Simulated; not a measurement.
# NiO2H2, PBE with spin-orbit coupling: a self-consistent calculation at fixed positions

Program: an electronic-structure code (development build), plane waves with its own PAW datasets. The cell is strained, with displaced atoms. It was generated, and needn't be a real material.

## Input

Lengths are in Å, energies in eV and positions fractional. Keys for the starting density, mixing and convergence are left out.

```yaml
crystal:
  lattice:
    - [3.166242, -0.021094, -0.005414]
    - [-1.601389, 2.734131, 0.020147]
    - [-0.007975, 0.029665, 4.701204]
  atoms:
    - { symbol: Ni, position: [0.006079, 0.012508, 0.997211], spin: 2, spin_axis: [0.99998, -0.00666, -0.00171] }
    - { symbol: O, position: [0.326829, 0.658846, 0.202561] }
    - { symbol: O, position: [0.670067, 0.326446, 0.786974] }
    - { symbol: H, position: [0.311325, 0.626787, 0.452847] }
    - { symbol: H, position: [0.662864, 0.328138, 0.547437] }
kpoints:
  mp_grid: { grid: [7, 7, 4], shift: [0.0, 0.0, 0.5] }
magnetization:
  noncollinear: true
  spin_orbit: true
scf:
  occupations: { method: cold, width: 0.0154 }
hamiltonian:
  pseudopotentials: { kind: paw_fr }
  xc: pbe
basis:
  ecutwfc: 420
```

## Result

- Free energy: -7004.8410 eV per cell, -1400.9682 eV per atom (its zero depends on the PAW datasets)
- Energy extrapolated to zero smearing: -7004.8410 eV per cell
- Valence electrons: 32
- k-points at the start of the run: 196
- Spin: spinor wavefunctions
- Total spin moment of the cell: about (2.0, 0.0, 0.0) μB

Electrons near each atom are the smooth valence density's integral over a sphere (radii in Å: Ni 1.38, O 0.95, H 0.66). The spheres may overlap, only waves up to 11 Å⁻¹ are summed, and the values aren't ionic charges. The spin moments are the program's own, under a smooth weight round each atom that overlaps its neighbours', so an atom can show some of a neighbour's spin and they needn't add up to the total.

| Atom | Electrons | Spin moment (x, y, z), μB |
|---|---|---|
| Ni 1 | 17.70 | 1.58, -0.01, 0.00 |
| O 2 | 5.68 | 0.29, 0.00, 0.00 |
| O 3 | 5.71 | 0.28, 0.00, 0.00 |
| H 4 | 0.66 | 0.10, 0.00, 0.00 |
| H 5 | 0.73 | 0.10, 0.00, 0.00 |

Long-wave Fourier components of the smooth valence density, as its integral over the cell times exp(-iG·r), in electrons:

| h k l | d, Å | Re | Im |
|---|---|---|---|
| 0 0 1 | 4.701 | 17.2 | 0.37 |
| 1 -1 0 | 2.753 | 8.13 | 0.70 |
| 0 1 0 | 2.723 | 8.13 | -1.28 |
| 1 0 0 | 2.721 | 8.53 | -0.55 |
| 1 -1 -1 | 2.385 | 4.97 | 0.77 |
| 0 1 1 | 2.369 | 17.6 | -0.24 |
| 1 -1 1 | 2.366 | 17.4 | 0.63 |
| 1 0 1 | 2.359 | 4.84 | -0.55 |
| 1 0 -1 | 2.352 | 17.6 | -0.74 |
| 0 0 2 | 2.350 | 6.00 | -0.01 |
| 0 1 -1 | 2.344 | 4.95 | -1.20 |
| 1 -1 -2 | 1.796 | 9.80 | 0.04 |
| 0 1 2 | 1.791 | 13.4 | 0.01 |
| 1 0 2 | 1.782 | 9.43 | -0.04 |

This state isn't known to be the ground state.
